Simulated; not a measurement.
# Pt4S6Al2, PBE: a self-consistent calculation at fixed positions

Program: an electronic-structure code (development build), plane waves with its own PAW datasets. The cell is disordered. It was generated, and needn't be a real material.

## Input

Lengths are in Å, energies in eV and positions fractional. Keys for the starting density, mixing and convergence are left out.

```yaml
crystal:
  lattice:
    - [6.658223, 0.422082, 0.178658]
    - [0.862241, 6.103226, -0.525555]
    - [-0.296858, -0.106713, 6.195816]
  atoms:
    - { symbol: Pt, position: [0.40256, 0.442561, 0.57447] }
    - { symbol: Pt, position: [0.5122, 0.051631, 0.23391] }
    - { symbol: Pt, position: [0.718422, 0.201819, 0.866535] }
    - { symbol: S, position: [0.800902, 0.516828, 0.200494] }
    - { symbol: S, position: [0.141451, 0.071485, 0.936943] }
    - { symbol: S, position: [0.647741, 0.706378, 0.809076] }
    - { symbol: S, position: [0.408646, 0.632815, 0.185965] }
    - { symbol: S, position: [0.325409, 0.905642, 0.576503] }
    - { symbol: S, position: [0.968462, 0.819636, 0.660865] }
    - { symbol: Al, position: [0.112104, 0.511388, 0.930631] }
    - { symbol: Al, position: [0.973928, 0.878448, 0.237163] }
    - { symbol: Pt, position: [0.005439, 0.27631, 0.524548] }
kpoints:
  mp_grid: { grid: [3, 3, 3], shift: [0.0, 0.5, 0.0] }
magnetization:
  spin_polarized: false
scf:
  occupations: { method: fermi_dirac }
  lower_state_search: "off"
hamiltonian:
  pseudopotentials: { kind: paw }
  xc: pbe
basis:
  ecutwfc: 420
```

## Result

- Free energy: -56572.0213 eV per cell, -4714.3351 eV per atom (its zero depends on the PAW datasets)
- Energy extrapolated to zero smearing: -56571.8571 eV per cell
- Valence electrons: 114
- k-points at the start of the run: 14
- Spin: not polarised

Electrons near each atom are the smooth valence density's integral over a sphere (radii in Å: Pt 1.40, S 1.32, Al 1.40). The spheres may overlap, only waves up to 11 Å⁻¹ are summed, and the values aren't ionic charges.

| Atom | Electrons |
|---|---|
| Pt 1 | 16.59 |
| Pt 2 | 16.55 |
| Pt 3 | 16.56 |
| S 4 | 5.06 |
| S 5 | 5.08 |
| S 6 | 4.95 |
| S 7 | 5.03 |
| S 8 | 4.99 |
| S 9 | 5.09 |
| Al 10 | 1.75 |
| Al 11 | 1.69 |
| Pt 12 | 16.62 |

Long-wave Fourier components of the smooth valence density, as its integral over the cell times exp(-iG·r), in electrons:

| h k l | d, Å | Re | Im |
|---|---|---|---|
| 1 0 0 | 6.540 | -12.6 | 4.94 |
| 0 0 1 | 6.167 | -12.9 | 8.12 |
| 0 1 0 | 6.028 | 2.79 | -26.0 |
| 1 1 0 | 4.947 | 6.79 | 0.05 |
| 0 1 -1 | 4.560 | 7.14 | 14.5 |
| 1 0 -1 | 4.488 | -1.82 | 6.53 |
| 1 0 1 | 4.486 | -10.0 | 28.9 |
| 0 1 1 | 4.099 | 20.2 | -2.16 |
| 1 -1 0 | 4.051 | -9.57 | 9.86 |
| 1 1 -1 | 4.035 | 5.33 | -16.3 |
| 1 1 1 | 3.704 | -1.26 | 23.6 |
| 1 -1 1 | 3.502 | -19.3 | -0.33 |
| 1 -1 -1 | 3.280 | -7.95 | -22.1 |
| 2 0 0 | 3.270 | 15.4 | 5.68 |

This state isn't known to be the ground state.
